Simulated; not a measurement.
# PbHS, a composed functional: a self-consistent calculation at fixed positions

Program: an electronic-structure code (development build), plane waves with its own PAW datasets. The system is an isolated atom, molecule or cluster in a periodic box.

## Input

Lengths are in Å, energies in eV and positions fractional. Keys for the starting density, mixing and convergence are left out.

```yaml
crystal:
  lattice:
    - [12.033402, 0.0, 0.0]
    - [0.0, 11.899627, 0.0]
    - [0.0, 0.0, 9.550084]
  atoms:
    - { symbol: Pb, position: [0.499393248, 0.488981757, 0.499901794] }
    - { symbol: H, position: [0.380977171, 0.614739892, 0.519956942] }
    - { symbol: S, position: [0.619022829, 0.385260108, 0.480043058] }
kpoints:
  mp_grid: { grid: [1, 1, 1], shift: [0, 0, 0] }
magnetization:
  spin_polarized: true
scf:
  occupations: { method: fermi_dirac }
hamiltonian:
  pseudopotentials: { kind: paw }
  xc:
    exchange: pbe
    correlation: pbe
    exx: { coeff: 0.307, omega: 0.1 }
basis:
  ecutwfc: 420
```

## Result

- Free energy: -12823.5267 eV per cell, -4274.5089 eV per atom (its zero depends on the PAW datasets)
- Energy extrapolated to zero smearing: -12823.5267 eV per cell
- Valence electrons: 21
- k-points at the start of the run: 1
- Spin: collinear
- Total spin moment of the cell: about 1.0 μB

Electrons near each atom are the smooth valence density's integral over a sphere (radii in Å: Pb 1.40, H 0.66, S 1.32). The spheres may overlap, only waves up to 11 Å⁻¹ are summed, and the values aren't ionic charges. The spin moments are the program's own, from other spheres that don't overlap.

| Atom | Electrons | Spin moment, μB |
|---|---|---|
| Pb 1 | 12.58 | 0.05 |
| H 2 | 0.55 | 0.41 |
| S 3 | 5.89 | 0.08 |

Long-wave Fourier components of the smooth valence density, as its integral over the cell times exp(-iG·r), in electrons:

| h k l | d, Å | Re | Im |
|---|---|---|---|
| 1 0 0 | 12.033 | -18.1 | 3.18 |
| 0 1 0 | 11.900 | -18.2 | -4.07 |
| 0 0 1 | 9.550 | -19.5 | -0.58 |
| 1 1 0 | 8.461 | 19.1 | 0.81 |
| 1 -1 0 | 8.461 | 13.0 | -5.33 |
| 1 0 1 | 7.481 | 17.4 | -2.45 |
| 1 0 -1 | 7.481 | 16.3 | -3.26 |
| 0 1 1 | 7.448 | 16.4 | 4.11 |
| 0 1 -1 | 7.448 | 17.5 | 3.28 |
| 1 1 1 | 6.333 | -17.8 | -1.28 |
| 1 1 -1 | 6.333 | -17.7 | -0.25 |
| 1 -1 1 | 6.333 | -13.0 | 4.75 |
| 1 -1 -1 | 6.333 | -11.4 | 4.89 |
| 2 0 0 | 6.017 | 11.8 | -3.86 |

This state isn't known to be the ground state.
